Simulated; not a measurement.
# Li4Pt2, r2SCAN: a self-consistent calculation at fixed positions

Program: an electronic-structure code (development build), plane waves with its own PAW datasets. The cell is a known structure type with other elements put in, at an estimated volume, with no exact symmetry. It was generated, and needn't be a real material.

## Input

Lengths are in Å, energies in eV and positions fractional. Keys for the starting density, mixing and convergence are left out.

```yaml
crystal:
  lattice:
    - [4.17857161, 0.05790308, 0.04958818]
    - [-2.00779311, 3.73265356, 2.75057235]
    - [2.07048735, -3.61397865, 2.63757746]
  atoms:
    - { symbol: Li, position: [0.34623, 0.07197, 0.402018] }
    - { symbol: Li, position: [0.337692, 0.579963, 0.907795] }
    - { symbol: Li, position: [0.630606, 0.441832, 0.086197] }
    - { symbol: Li, position: [0.631133, 0.890585, 0.604416] }
    - { symbol: Pt, position: [0.031508, 0.009911, 0.975737] }
    - { symbol: Pt, position: [0.963312, 0.479618, 0.492968] }
kpoints:
  mp_grid: { grid: [5, 4, 4], shift: [0.5, 0.5, 0.5] }
magnetization:
  spin_polarized: false
scf:
  occupations: { method: methfessel_paxton, width: 0.0516 }
  lower_state_search: "off"
hamiltonian:
  pseudopotentials: { kind: paw }
  xc: r2scan
basis:
  ecutwfc: 500
```

## Result

- Free energy: -25897.1591 eV per cell, -4316.1932 eV per atom (its zero depends on the PAW datasets)
- Energy extrapolated to zero smearing: -25897.1592 eV per cell
- Valence electrons: 48
- k-points at the start of the run: 40
- Spin: not polarised

Electrons near each atom are the smooth valence density's integral over a sphere (radii in Å: Li 1.40, Pt 1.40). The spheres may overlap, only waves up to 11 Å⁻¹ are summed, and the values aren't ionic charges.

| Atom | Electrons |
|---|---|
| Li 1 | 2.88 |
| Li 2 | 2.92 |
| Li 3 | 2.90 |
| Li 4 | 2.94 |
| Pt 5 | 17.02 |
| Pt 6 | 17.02 |

Long-wave Fourier components of the smooth valence density, as its integral over the cell times exp(-iG·r), in electrons:

| h k l | d, Å | Re | Im |
|---|---|---|---|
| 0 1 0 | 4.446 | -0.22 | -1.97 |
| 0 0 1 | 4.265 | 0.03 | 1.69 |
| 0 1 -1 | 3.699 | 21.7 | -1.70 |
| 1 0 0 | 3.679 | 20.0 | -0.04 |
| 1 -1 1 | 3.596 | 21.7 | 1.95 |
| 1 0 1 | 3.337 | 0.24 | -3.86 |
| 1 -1 0 | 3.264 | 0.36 | -2.71 |
| 0 1 1 | 2.692 | 12.3 | 2.38 |
| 1 1 0 | 2.539 | 0.10 | -6.02 |
| 1 -2 1 | 2.454 | -0.68 | 1.65 |
| 1 0 -1 | 2.441 | -0.27 | -4.51 |
| 1 -1 2 | 2.420 | 0.53 | -1.00 |
| 0 2 -1 | 2.280 | 0.95 | -3.68 |
| 0 2 0 | 2.223 | 18.1 | 1.00 |

This state isn't known to be the ground state.
